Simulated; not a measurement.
# HoTl3, PBE: a self-consistent calculation at fixed positions

Program: an electronic-structure code (development build), plane waves with its own PAW datasets. The cell matches entry 1522648 of the Crystallography Open Database, at 1.019 times its volume per atom.

## Input

Lengths are in Å, energies in eV and positions fractional. Keys for the starting density, mixing and convergence are left out.

```yaml
crystal:
  lattice:
    - [4.695772, 0.0, 0.0]
    - [0.0, 4.695772, 0.0]
    - [0.0, 0.0, 4.695772]
  atoms:
    - { symbol: Ho, position: [0.0, 0.0, 0.0] }
    - { symbol: Tl, position: [0.0, 0.5, 0.5] }
    - { symbol: Tl, position: [0.5, 0.0, 0.5] }
    - { symbol: Tl, position: [0.5, 0.5, 0.0] }
kpoints:
  mp_grid: { grid: [4, 4, 4], shift: [0.5, 0.5, 0.5] }
magnetization:
  spin_polarized: false
scf:
  occupations: { method: fermi_dirac }
  lower_state_search: "off"
hamiltonian:
  pseudopotentials: { kind: paw }
  xc: pbe
basis:
  ecutwfc: 420
```

## Result

- Free energy: -45650.3600 eV per cell, -11412.5900 eV per atom (its zero depends on the PAW datasets)
- Energy extrapolated to zero smearing: -45650.0157 eV per cell
- Valence electrons: 60
- k-points at the start of the run: 4
- Spin: not polarised

Electrons near each atom are the smooth valence density's integral over a sphere (radii in Å: Ho 1.40, Tl 1.40). The spheres may overlap, only waves up to 11 Å⁻¹ are summed, and the values aren't ionic charges.

| Atom | Electrons |
|---|---|
| Ho 1 | 18.95 |
| Tl 2 | 11.33 |
| Tl 3 | 11.33 |
| Tl 4 | 11.33 |

Long-wave Fourier components of the smooth valence density, as its integral over the cell times exp(-iG·r), in electrons:

| h k l | d, Å | Re | Im |
|---|---|---|---|
| 0 0 1 | 4.696 | 7.28 | 0.00 |
| 0 1 0 | 4.696 | 7.28 | 0.00 |
| 1 0 0 | 4.696 | 7.28 | 0.00 |
| 0 1 1 | 3.320 | 6.77 | 0.00 |
| 0 1 -1 | 3.320 | 6.77 | 0.00 |
| 1 0 1 | 3.320 | 6.77 | 0.00 |
| 1 0 -1 | 3.320 | 6.77 | 0.00 |
| 1 1 0 | 3.320 | 6.77 | 0.00 |
| 1 -1 0 | 3.320 | 6.77 | 0.00 |
| 1 1 1 | 2.711 | 30.9 | 0.00 |
| 1 1 -1 | 2.711 | 30.9 | 0.00 |
| 1 -1 1 | 2.711 | 30.9 | 0.00 |
| 1 -1 -1 | 2.711 | 30.9 | 0.00 |
| 0 0 2 | 2.348 | 26.2 | 0.00 |

This state isn't known to be the ground state.
